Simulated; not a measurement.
# Zr6AlFe, PBEsol: a self-consistent calculation at fixed positions

Program: an electronic-structure code (development build), plane waves with its own PAW datasets. The cell is a crystal's, with a point defect. It was generated, and needn't be a real material.

## Input

Lengths are in Å, energies in eV and positions fractional. Keys for the starting density, mixing and convergence are left out.

```yaml
crystal:
  lattice:
    - [7.975534, -0.040726, -0.111229]
    - [-4.023037, 6.994046, 0.167755]
    - [-0.047188, 0.054935, 3.425572]
  atoms:
    - { symbol: Zr, position: [0.237605, 0.964296, 0.497029] }
    - { symbol: Zr, position: [0.712695, 0.72678, 0.656274] }
    - { symbol: Zr, position: [0.038388, 0.309571, 0.638024] }
    - { symbol: Al, position: [0.61222, 0.26123, 0.4726] }
    - { symbol: Fe, position: [0.962336, 0.975724, 0.048939], spin: 4.0 }
    - { symbol: Zr, position: [0.581398, 0.963177, 0.951002] }
    - { symbol: Zr, position: [0.388756, 0.39775, 0.00581] }
    - { symbol: Zr, position: [0.013792, 0.638537, 0.036468] }
kpoints:
  mp_grid: { grid: [3, 3, 5], shift: [0.0, 0.5, 0.0] }
magnetization:
  spin_polarized: true
scf:
  occupations: { method: fermi_dirac }
hamiltonian:
  pseudopotentials: { kind: paw }
  xc: pbesol
basis:
  ecutwfc: 420
```

## Result

- Free energy: -29742.1218 eV per cell, -3717.7652 eV per atom (its zero depends on the PAW datasets)
- Energy extrapolated to zero smearing: -29741.9392 eV per cell
- Valence electrons: 91
- k-points at the start of the run: 23
- Spin: collinear
- Total spin moment of the cell: about 0.7 μB

Electrons near each atom are the smooth valence density's integral over a sphere (radii in Å: Zr 1.40, Al 1.40, Fe 1.40). The spheres may overlap, only waves up to 11 Å⁻¹ are summed, and the values aren't ionic charges. The spin moments are the program's own, from other spheres that don't overlap.

| Atom | Electrons | Spin moment, μB |
|---|---|---|
| Zr 1 | 10.11 | -0.07 |
| Zr 2 | 10.20 | -0.11 |
| Zr 3 | 9.97 | -0.05 |
| Al 4 | 2.05 | 0.00 |
| Fe 5 | 15.70 | 1.24 |
| Zr 6 | 9.98 | -0.04 |
| Zr 7 | 10.02 | 0.00 |
| Zr 8 | 10.01 | -0.03 |

Long-wave Fourier components of the smooth valence density, as its integral over the cell times exp(-iG·r), in electrons:

| h k l | d, Å | Re | Im |
|---|---|---|---|
| 0 1 0 | 6.971 | 14.6 | 7.04 |
| 1 -1 0 | 6.950 | 16.4 | 0.64 |
| 1 0 0 | 6.893 | 14.6 | -0.25 |
| 1 -2 0 | 4.032 | -7.61 | -1.97 |
| 1 1 0 | 3.998 | -6.65 | 5.36 |
| 2 -1 0 | 3.986 | -4.94 | 2.38 |
| 0 2 0 | 3.485 | 12.3 | 12.5 |
| 2 -2 0 | 3.475 | 12.9 | 5.09 |
| 2 0 0 | 3.446 | 15.7 | -2.76 |
| 0 0 1 | 3.423 | 15.7 | 7.11 |
| 1 -1 -1 | 3.121 | 14.3 | 2.89 |
| 0 1 1 | 3.112 | 4.20 | 0.34 |
| 1 0 -1 | 3.076 | 8.23 | 7.17 |
| 1 0 1 | 3.056 | -0.20 | 1.58 |

This state isn't known to be the ground state.
